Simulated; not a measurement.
# Rh3EuB, HSE06: a self-consistent calculation at fixed positions

Program: an electronic-structure code (development build), plane waves with its own PAW datasets. The cell matches entry 1511116 of the Crystallography Open Database, at 0.996 times its volume per atom.

## Input

Lengths are in Å, energies in eV and positions fractional. Keys for the starting density, mixing and convergence are left out.

```yaml
crystal:
  lattice:
    - [4.182377, 0.0, 0.0]
    - [0.0, 4.182377, 0.0]
    - [0.0, 0.0, 4.182377]
  atoms:
    - { symbol: Rh, position: [0.0, 0.5, 0.5] }
    - { symbol: Rh, position: [0.5, 0.0, 0.5] }
    - { symbol: Rh, position: [0.5, 0.5, 0.0] }
    - { symbol: Eu, position: [0.0, 0.0, 0.0] }
    - { symbol: B, position: [0.5, 0.5, 0.5] }
kpoints:
  mp_grid: { grid: [3, 3, 3], shift: [0, 0, 0] }
magnetization:
  spin_polarized: false
scf:
  occupations: { method: fermi_dirac }
hamiltonian:
  pseudopotentials: { kind: paw }
  xc: hse06
basis:
  ecutwfc: 420
```

## Result

The hybrid ran on the mesh above. Its free energy and density were then corrected to a 4×4×4 mesh, by adding the change that a PBE run showed between the two meshes.

- Free energy: -28135.3365 eV per cell, -5627.0673 eV per atom (its zero depends on the PAW datasets)
- Valence electrons: 71
- Spin: not polarised

Electrons near each atom are the smooth valence density's integral over a sphere (radii in Å: Rh 1.40, Eu 1.40, B 1.15). The spheres may overlap, only waves up to 11 Å⁻¹ are summed, and the values aren't ionic charges.

| Atom | Electrons |
|---|---|
| Rh 1 | 16.53 |
| Rh 2 | 16.53 |
| Rh 3 | 16.53 |
| Eu 4 | 14.75 |
| B 5 | 3.42 |

Long-wave Fourier components of the smooth valence density, as its integral over the cell times exp(-iG·r), in electrons:

| h k l | d, Å | Re | Im |
|---|---|---|---|
| 0 0 1 | 4.182 | -3.07 | 0.00 |
| 0 1 0 | 4.182 | -3.07 | 0.00 |
| 1 0 0 | 4.182 | -3.07 | 0.00 |
| 0 1 1 | 2.957 | 0.04 | 0.00 |
| 0 1 -1 | 2.957 | 0.04 | 0.00 |
| 1 0 1 | 2.957 | 0.04 | 0.00 |
| 1 0 -1 | 2.957 | 0.04 | 0.00 |
| 1 1 0 | 2.957 | 0.04 | 0.00 |
| 1 -1 0 | 2.957 | 0.04 | 0.00 |
| 1 1 1 | 2.415 | 32.4 | 0.00 |
| 1 1 -1 | 2.415 | 32.4 | 0.00 |
| 1 -1 1 | 2.415 | 32.4 | 0.00 |
| 1 -1 -1 | 2.415 | 32.4 | 0.00 |
| 0 0 2 | 2.091 | 28.1 | 0.00 |

This state isn't known to be the ground state.
